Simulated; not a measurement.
# CuCrS2, r2SCAN: a self-consistent calculation at fixed positions

Program: an electronic-structure code (development build), plane waves with its own PAW datasets. The cell is strained, with displaced atoms. It was generated, and needn't be a real material.

## Input

Lengths are in Å, energies in eV and positions fractional. Keys for the starting density, mixing and convergence are left out.

```yaml
crystal:
  lattice:
    - [3.494824, -0.041509, -0.026454]
    - [-1.78336, 3.082383, 0.002097]
    - [-0.023394, -2.064091, 6.298598]
  atoms:
    - { symbol: Cu, position: [0.143415, 0.29474, 0.444123], spin: 1.0 }
    - { symbol: Cr, position: [0.935153, 0.905757, 0.984787], spin: -3.0 }
    - { symbol: S, position: [0.303671, 0.491762, 0.731861] }
    - { symbol: S, position: [0.806616, 0.590812, 0.278643] }
kpoints:
  mp_grid: { grid: [6, 6, 3], shift: [0.0, 0.5, 0.5] }
magnetization:
  spin_polarized: true
scf:
  occupations: { method: fermi_dirac }
hamiltonian:
  pseudopotentials: { kind: paw }
  xc: r2scan
basis:
  ecutwfc: 500
```

## Result

- Free energy: -11826.2731 eV per cell, -2956.5683 eV per atom (its zero depends on the PAW datasets)
- Energy extrapolated to zero smearing: -11826.2566 eV per cell
- Valence electrons: 45
- k-points at the start of the run: 54
- Spin: collinear
- Total spin moment of the cell: about -3.0 μB

Electrons near each atom are the smooth valence density's integral over a sphere (radii in Å: Cu 1.40, Cr 1.40, S 1.32). The spheres may overlap, only waves up to 11 Å⁻¹ are summed, and the values aren't ionic charges. The spin moments are the program's own, from other spheres that don't overlap.

| Atom | Electrons | Spin moment, μB |
|---|---|---|
| Cu 1 | 19.55 | 0.16 |
| Cr 2 | 13.01 | -3.04 |
| S 3 | 5.97 | 0.13 |
| S 4 | 5.58 | 0.09 |

Long-wave Fourier components of the smooth valence density, as the integral over the cell of the density times exp(-iG·r), in electrons:

| h k l | d, Å | Re | Im |
|---|---|---|---|
| 0 0 1 | 6.290 | -5.66 | -4.80 |
| 0 0 2 | 3.145 | 15.3 | 11.8 |
| 1 -1 0 | 3.031 | 19.3 | 10.0 |
| 0 1 -1 | 3.025 | 15.9 | 16.5 |
| 1 0 0 | 2.959 | 17.5 | -7.64 |
| 1 -1 1 | 2.908 | 0.41 | -14.0 |
| 0 1 0 | 2.905 | -0.98 | -7.36 |
| 1 0 -1 | 2.876 | -0.42 | 17.9 |
| 1 -1 -1 | 2.582 | 0.46 | -10.2 |
| 0 1 -2 | 2.577 | 0.28 | -4.98 |
| 1 0 1 | 2.515 | -0.81 | 9.64 |
| 1 0 -2 | 2.370 | 8.10 | -11.3 |
| 0 1 1 | 2.369 | 6.40 | 17.4 |
| 1 -1 2 | 2.369 | 6.78 | 12.9 |

This state isn't known to be the ground state.
